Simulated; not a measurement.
# As, PBE: a self-consistent calculation at fixed positions

Program: an electronic-structure code (development build), plane waves with its own PAW datasets. The system is an isolated atom, molecule or cluster in a periodic box.

## Input

Lengths are in Å, energies in eV and positions fractional. Keys for the starting density, mixing and convergence are left out.

```yaml
crystal:
  lattice:
    - [7.042439, 0.0, 0.0]
    - [0.0, 7.433786, 0.0]
    - [0.0, 0.0, 8.769601]
  atoms:
    - { symbol: As, position: [0.021401, 0.287205, 0.912052] }
kpoints:
  mp_grid: { grid: [1, 1, 1], shift: [0.0, 0.0, 0.0] }
magnetization:
  spin_polarized: false
scf:
  occupations: { method: fermi_dirac }
  lower_state_search: "off"
hamiltonian:
  pseudopotentials: { kind: paw }
  xc: pbe
basis:
  ecutwfc: 420
```

## Result

- Free energy: -4851.8467 eV per cell, -4851.8467 eV per atom (its zero depends on the PAW datasets)
- Energy extrapolated to zero smearing: -4851.6388 eV per cell
- Valence electrons: 15
- k-points at the start of the run: 1
- Spin: not polarised

Electrons near each atom are the smooth valence density's integral over a sphere (radii in Å: As 1.40). The spheres may overlap, only waves up to 11 Å⁻¹ are summed, and the values aren't ionic charges.

| Atom | Electrons |
|---|---|
| As 1 | 13.43 |

Long-wave Fourier components of the smooth valence density, as its integral over the cell times exp(-iG·r), in electrons:

| h k l | d, Å | Re | Im |
|---|---|---|---|
| 0 0 1 | 8.770 | 12.0 | 7.40 |
| 0 1 0 | 7.434 | -3.20 | -13.4 |
| 1 0 0 | 7.042 | 13.6 | -1.83 |
| 0 1 1 | 5.671 | 4.09 | -12.4 |
| 0 1 -1 | 5.671 | -9.24 | -9.23 |
| 1 0 1 | 5.491 | 11.8 | 5.26 |
| 1 0 -1 | 5.491 | 10.0 | -8.22 |
| 1 1 0 | 5.112 | -4.57 | -11.9 |
| 1 -1 0 | 5.112 | -1.26 | 12.6 |
| 1 1 1 | 4.417 | 2.22 | -11.9 |
| 1 1 -1 | 4.417 | -9.62 | -7.32 |
| 1 -1 1 | 4.417 | -7.33 | 9.61 |
| 1 -1 -1 | 4.417 | 5.29 | 10.9 |
| 0 0 2 | 4.385 | 5.40 | 10.8 |

This state isn't known to be the ground state.
